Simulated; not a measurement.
# Dy2Cl2O4H4, PBE: a self-consistent calculation at fixed positions

Program: an electronic-structure code (development build), plane waves with its own PAW datasets. The cell matches entry 4315694 of the Crystallography Open Database, at 1.017 times its volume per atom.

## Input

Lengths are in Å, energies in eV and positions fractional. Keys for the starting density, mixing and convergence are left out.

```yaml
crystal:
  lattice:
    - [6.236781, 0.0, 0.0]
    - [0.0, 3.671002, 0.0]
    - [-2.061836, 0.0, 6.335133]
  atoms:
    - { symbol: Dy, position: [0.28985, 0.25, 0.1169] }
    - { symbol: Dy, position: [0.71015, 0.75, 0.8831] }
    - { symbol: Cl, position: [0.2365, 0.75, 0.4321] }
    - { symbol: Cl, position: [0.7635, 0.25, 0.5679] }
    - { symbol: O, position: [0.1015, 0.75, 0.9096] }
    - { symbol: O, position: [0.8985, 0.25, 0.0904] }
    - { symbol: H, position: [0.1228, 0.75, 0.769] }
    - { symbol: H, position: [0.8772, 0.25, 0.231] }
    - { symbol: O, position: [0.5529, 0.75, 0.1632] }
    - { symbol: O, position: [0.4471, 0.25, 0.8368] }
    - { symbol: H, position: [0.6681, 0.75, 0.3032] }
    - { symbol: H, position: [0.3319, 0.25, 0.6968] }
kpoints:
  mp_grid: { grid: [3, 5, 3], shift: [0.0, 0.0, 0.0] }
magnetization:
  spin_polarized: false
scf:
  occupations: { method: fermi_dirac }
  lower_state_search: "off"
hamiltonian:
  pseudopotentials: { kind: paw }
  xc: pbe
basis:
  ecutwfc: 420
```

## Result

- Free energy: -25708.4438 eV per cell, -2142.3703 eV per atom (its zero depends on the PAW datasets)
- Energy extrapolated to zero smearing: -25707.6462 eV per cell
- Valence electrons: 82
- k-points at the start of the run: 15
- Spin: not polarised

Electrons near each atom are the smooth valence density's integral over a sphere (radii in Å: Dy 1.40, Cl 1.28, O 0.95, H 0.66). The spheres may overlap, only waves up to 11 Å⁻¹ are summed, and the values aren't ionic charges.

| Atom | Electrons |
|---|---|
| Dy 1 | 17.79 |
| Dy 2 | 17.79 |
| Cl 3 | 6.23 |
| Cl 4 | 6.23 |
| O 5 | 5.84 |
| O 6 | 5.84 |
| H 7 | 1.00 |
| H 8 | 1.00 |
| O 9 | 5.84 |
| O 10 | 5.84 |
| H 11 | 1.01 |
| H 12 | 1.01 |

Long-wave Fourier components of the smooth valence density, as its integral over the cell times exp(-iG·r), in electrons:

| h k l | d, Å | Re | Im |
|---|---|---|---|
| 0 0 1 | 6.335 | 30.1 | 0.00 |
| 1 0 0 | 5.931 | -8.75 | 0.00 |
| 1 0 -1 | 5.208 | 12.7 | 0.00 |
| 1 0 1 | 3.784 | -18.5 | 0.00 |
| 1 0 -2 | 3.242 | 18.9 | 0.00 |
| 0 1 1 | 3.176 | -11.4 | 0.00 |
| 0 1 -1 | 3.176 | 11.4 | 0.00 |
| 0 0 2 | 3.168 | 5.47 | 0.00 |
| 1 1 0 | 3.121 | -15.3 | 0.00 |
| 1 -1 0 | 3.121 | 15.3 | 0.00 |
| 2 0 -1 | 3.076 | -11.7 | 0.00 |
| 1 1 -1 | 3.000 | -13.1 | 0.00 |
| 1 -1 -1 | 3.000 | 13.1 | 0.00 |
| 2 0 0 | 2.965 | -19.5 | 0.00 |

This state isn't known to be the ground state.
